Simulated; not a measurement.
# YbO2Rb, B3LYP: a self-consistent calculation at fixed positions

Program: an electronic-structure code (development build), plane waves with its own PAW datasets. The cell is a known structure type with other elements put in, at an estimated volume. It was generated, and needn't be a real material.

## Input

Lengths are in Å, energies in eV and positions fractional. Keys for the starting density, mixing and convergence are left out.

```yaml
crystal:
  lattice:
    - [3.489641, 0.0, 0.0]
    - [-1.744821, 3.02212, 0.0]
    - [-1.744821, 1.007373, 6.419317]
  atoms:
    - { symbol: Yb, position: [0.5, 0.5, 0.5], spin: 1.0 }
    - { symbol: O, position: [0.22, 0.78, 0.66] }
    - { symbol: O, position: [0.78, 0.22, 0.34] }
    - { symbol: Rb, position: [0.0, 0.0, 0.0] }
kpoints:
  mp_grid: { grid: [6, 6, 3], shift: [0, 0, 0] }
magnetization:
  spin_polarized: true
scf:
  occupations: { method: fermi_dirac }
hamiltonian:
  pseudopotentials: { kind: paw }
  xc: b3lyp
basis:
  ecutwfc: 420
```

## Result

- Free energy: -18229.6498 eV per cell, -4557.4124 eV per atom (its zero depends on the PAW datasets)
- Energy extrapolated to zero smearing: -18229.6498 eV per cell
- Valence electrons: 45
- k-points at the start of the run: 34
- Spin: collinear
- Total spin moment of the cell: about 1.0 μB

Electrons near each atom are the smooth valence density's integral over a sphere (radii in Å: Yb 1.40, O 0.95, Rb 1.40). The spheres may overlap, only waves up to 11 Å⁻¹ are summed, and the values aren't ionic charges. The spin moments are the program's own, from other spheres that don't overlap.

| Atom | Electrons | Spin moment, μB |
|---|---|---|
| Yb 1 | 22.09 | 0.96 |
| O 2 | 5.73 | 0.02 |
| O 3 | 5.73 | 0.02 |
| Rb 4 | 7.51 | 0.00 |

Long-wave Fourier components of the smooth valence density, as the integral over the cell of the density times exp(-iG·r), in electrons:

| h k l | d, Å | Re | Im |
|---|---|---|---|
| 0 0 1 | 6.419 | -20.5 | 0.00 |
| 0 0 2 | 3.210 | 17.2 | 0.00 |
| 0 1 0 | 2.986 | -10.3 | 0.00 |
| 1 0 0 | 2.986 | -10.3 | 0.00 |
| 1 -1 -1 | 2.986 | -10.3 | 0.00 |
| 1 0 -1 | 2.883 | 11.4 | 0.00 |
| 0 1 1 | 2.883 | 11.4 | 0.00 |
| 1 -1 0 | 2.883 | 11.4 | 0.00 |
| 0 1 -1 | 2.560 | 24.0 | 0.00 |
| 1 0 1 | 2.560 | 24.0 | 0.00 |
| 1 -1 -2 | 2.560 | 24.0 | 0.00 |
| 1 0 -2 | 2.378 | -4.93 | 0.00 |
| 0 1 2 | 2.378 | -4.93 | 0.00 |
| 1 -1 1 | 2.378 | -4.93 | 0.00 |

This state isn't known to be the ground state.
